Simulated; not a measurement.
# RhV2Se4, r2SCAN: a self-consistent calculation at fixed positions

Program: an electronic-structure code (development build), plane waves with its own PAW datasets. The cell is a known structure type with other elements put in, at an estimated volume. It was generated, and needn't be a real material.

## Input

Lengths are in Å, energies in eV and positions fractional. Keys for the starting density, mixing and convergence are left out.

```yaml
crystal:
  lattice:
    - [0.0, 3.430881, 0.0]
    - [3.065533, -1.715441, 0.0]
    - [0.301802, 0.0, -11.525485]
  atoms:
    - { symbol: Rh, position: [0.0, 0.0, 0.0] }
    - { symbol: V, position: [0.9543, 0.9086, 0.7408] }
    - { symbol: V, position: [0.0457, 0.0914, 0.2592] }
    - { symbol: Se, position: [0.3355, 0.671, 0.6375] }
    - { symbol: Se, position: [0.6645, 0.329, 0.3625] }
    - { symbol: Se, position: [0.338, 0.676, 0.1108] }
    - { symbol: Se, position: [0.662, 0.324, 0.8892] }
kpoints:
  mp_grid: { grid: [6, 6, 2], shift: [0.0, 0.5, 0.5] }
magnetization:
  spin_polarized: false
scf:
  occupations: { method: cold, width: 0.0249 }
  lower_state_search: "off"
hamiltonian:
  pseudopotentials: { kind: paw }
  xc: r2scan
basis:
  ecutwfc: 500
```

## Result

- Free energy: -34164.0432 eV per cell, -4880.5776 eV per atom (its zero depends on the PAW datasets)
- Energy extrapolated to zero smearing: -34164.0431 eV per cell
- Valence electrons: 107
- k-points at the start of the run: 21
- Spin: not polarised

Electrons near each atom are the smooth valence density's integral over a sphere (radii in Å: Rh 1.40, V 1.40, Se 1.40). The spheres may overlap, only waves up to 11 Å⁻¹ are summed, and the values aren't ionic charges.

| Atom | Electrons |
|---|---|
| Rh 1 | 16.93 |
| V 2 | 12.59 |
| V 3 | 12.59 |
| Se 4 | 15.40 |
| Se 5 | 15.40 |
| Se 6 | 15.60 |
| Se 7 | 15.60 |

Long-wave Fourier components of the smooth valence density, as its integral over the cell times exp(-iG·r), in electrons:

| h k l | d, Å | Re | Im |
|---|---|---|---|
| 0 0 1 | 11.525 | 18.6 | 0.00 |
| 0 0 2 | 5.763 | -6.95 | 0.00 |
| 0 0 3 | 3.842 | 25.0 | 0.00 |
| 0 1 0 | 3.064 | 4.67 | 0.00 |
| 1 0 0 | 2.994 | 4.12 | 0.00 |
| 1 -1 0 | 2.994 | 4.12 | 0.00 |
| 0 1 1 | 2.981 | -2.10 | 0.00 |
| 0 1 -1 | 2.942 | 20.2 | 0.00 |
| 1 -1 -1 | 2.907 | 5.73 | 0.00 |
| 1 0 1 | 2.907 | 5.73 | 0.00 |
| 1 -1 1 | 2.889 | 10.3 | 0.00 |
| 1 0 -1 | 2.889 | 10.3 | 0.00 |
| 0 0 4 | 2.881 | -13.9 | 0.00 |
| 0 1 2 | 2.736 | 33.7 | 0.00 |

This state isn't known to be the ground state.
